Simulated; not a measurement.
# La2Au2Ge2, PBE: a self-consistent calculation at fixed positions

Program: an electronic-structure code (development build), plane waves with its own PAW datasets. The cell matches entry 1510164 of the Crystallography Open Database, at 0.973 times its volume per atom.

## Input

Lengths are in Å, energies in eV and positions fractional. Keys for the starting density, mixing and convergence are left out.

```yaml
crystal:
  lattice:
    - [4.420655, 0.0, 0.0]
    - [-2.210328, 3.828404, 0.0]
    - [0.0, 0.0, 8.084885]
  atoms:
    - { symbol: La, position: [0.0, 0.0, 0.0096] }
    - { symbol: La, position: [0.0, 0.0, 0.5096] }
    - { symbol: Au, position: [0.3333, 0.6667, 0.25] }
    - { symbol: Au, position: [0.6666, 0.3333, 0.75] }
    - { symbol: Ge, position: [0.3333, 0.6667, 0.7773] }
    - { symbol: Ge, position: [0.6666, 0.3333, 0.2773] }
kpoints:
  mp_grid: { grid: [5, 5, 3], shift: [0.0, 0.0, 0.0] }
magnetization:
  spin_polarized: false
scf:
  occupations: { method: cold, width: 0.0662 }
  lower_state_search: "off"
hamiltonian:
  pseudopotentials: { kind: paw }
  xc: pbe
basis:
  ecutwfc: 420
```

## Result

- Free energy: -47393.9495 eV per cell, -7898.9916 eV per atom (its zero depends on the PAW datasets)
- Energy extrapolated to zero smearing: -47393.9476 eV per cell
- Valence electrons: 88
- k-points at the start of the run: 24
- Spin: not polarised

Electrons near each atom are the smooth valence density's integral over a sphere (radii in Å: La 1.40, Au 1.40, Ge 1.40). The spheres may overlap, only waves up to 11 Å⁻¹ are summed, and the values aren't ionic charges.

| Atom | Electrons |
|---|---|
| La 1 | 8.22 |
| La 2 | 8.22 |
| Au 3 | 18.06 |
| Au 4 | 18.06 |
| Ge 5 | 13.18 |
| Ge 6 | 13.18 |

Long-wave Fourier components of the smooth valence density, as its integral over the cell times exp(-iG·r), in electrons:

| h k l | d, Å | Re | Im |
|---|---|---|---|
| 0 0 2 | 4.042 | -37.9 | 6.11 |
| 0 1 0 | 3.828 | -13.7 | 0.00 |
| 1 0 0 | 3.828 | -13.7 | -0.01 |
| 1 -1 0 | 3.828 | -13.7 | -0.01 |
| 0 1 1 | 3.460 | 4.79 | 3.16 |
| 0 1 -1 | 3.460 | -4.79 | 3.16 |
| 1 -1 1 | 3.460 | 4.79 | 3.16 |
| 1 -1 -1 | 3.460 | -4.79 | 3.16 |
| 1 0 1 | 3.460 | -4.79 | -3.16 |
| 1 0 -1 | 3.460 | 4.79 | -3.16 |
| 0 1 2 | 2.780 | 26.4 | -3.96 |
| 0 1 -2 | 2.780 | 26.4 | 3.96 |
| 1 0 2 | 2.780 | 26.4 | -3.96 |
| 1 0 -2 | 2.780 | 26.4 | 3.97 |

This state isn't known to be the ground state.
